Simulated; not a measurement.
# CuO6TeBa2, a composed functional: a self-consistent calculation at fixed positions

Program: an electronic-structure code (development build), plane waves with its own PAW datasets. The cell is a slab in vacuum. It was generated, and needn't be a real material.

## Input

Lengths are in Å, energies in eV and positions fractional. Keys for the starting density, mixing and convergence are left out.

```yaml
crystal:
  lattice:
    - [5.941614, 0.0, 0.0]
    - [2.596435, 5.0156, 0.0]
    - [0.0, 0.0, 20.90143873]
  atoms:
    - { symbol: Cu, position: [0.637936, 0.748113, 0.59332943] }
    - { symbol: O, position: [0.222846, 0.215896, 0.42823432] }
    - { symbol: O, position: [0.520114, 0.073673, 0.5461404] }
    - { symbol: O, position: [0.461125, 0.577523, 0.52278612] }
    - { symbol: O, position: [0.173694, 0.727789, 0.40667057] }
    - { symbol: Te, position: [0.345133, 0.374325, 0.48092048] }
    - { symbol: O, position: [0.664117, 0.218974, 0.43537152] }
    - { symbol: O, position: [0.978211, 0.580389, 0.53059249] }
    - { symbol: Ba, position: [0.665397, 0.723129, 0.42929999] }
    - { symbol: Ba, position: [0.974168, 0.076956, 0.53492336] }
kpoints:
  mp_grid: { grid: [4, 4, 1], shift: [0.0, 0.0, 0.0] }
magnetization:
  spin_polarized: false
scf:
  occupations: { method: fermi_dirac }
  lower_state_search: "off"
hamiltonian:
  pseudopotentials: { kind: paw }
  xc: { exchange: b88, correlation: vwn5 }
efield:
  axis: 3
  dipole_correction: true
basis:
  ecutwfc: 420
```

## Result

- Free energy: -29260.6875 eV per cell, -2926.0688 eV per atom (its zero depends on the PAW datasets)
- Energy extrapolated to zero smearing: -29260.5693 eV per cell
- Valence electrons: 91
- k-points at the start of the run: 10
- Spin: not polarised

Electrons near each atom are the smooth valence density's integral over a sphere (radii in Å: Cu 1.40, O 0.95, Te 1.40, Ba 1.40). The spheres may overlap, only waves up to 11 Å⁻¹ are summed, and the values aren't ionic charges.

| Atom | Electrons |
|---|---|
| Cu 1 | 18.33 |
| O 2 | 5.77 |
| O 3 | 5.70 |
| O 4 | 5.81 |
| O 5 | 5.39 |
| Te 6 | 15.21 |
| O 7 | 5.71 |
| O 8 | 5.61 |
| Ba 9 | 7.38 |
| Ba 10 | 7.38 |

Long-wave Fourier components of the smooth valence density, as its integral over the cell times exp(-iG·r), in electrons:

| h k l | d, Å | Re | Im |
|---|---|---|---|
| 0 0 1 | 20.901 | -83.0 | 1.82 |
| 0 0 2 | 10.451 | 61.7 | -2.96 |
| 0 0 3 | 6.967 | -33.9 | 3.04 |
| 1 0 0 | 5.277 | -19.8 | 3.72 |
| 0 0 4 | 5.225 | 7.61 | -2.14 |
| 1 0 1 | 5.116 | 8.13 | -6.55 |
| 1 0 -1 | 5.116 | 27.4 | 2.50 |
| 0 1 0 | 5.016 | -7.68 | 8.80 |
| 1 1 0 | 4.943 | -14.9 | 3.72 |
| 0 1 1 | 4.877 | -1.07 | -3.79 |
| 0 1 -1 | 4.877 | 16.6 | -7.41 |
| 1 1 1 | 4.810 | 20.2 | -12.0 |
| 1 1 -1 | 4.810 | 5.20 | 1.93 |
| 1 0 2 | 4.710 | 3.72 | 4.52 |

This state isn't known to be the ground state.
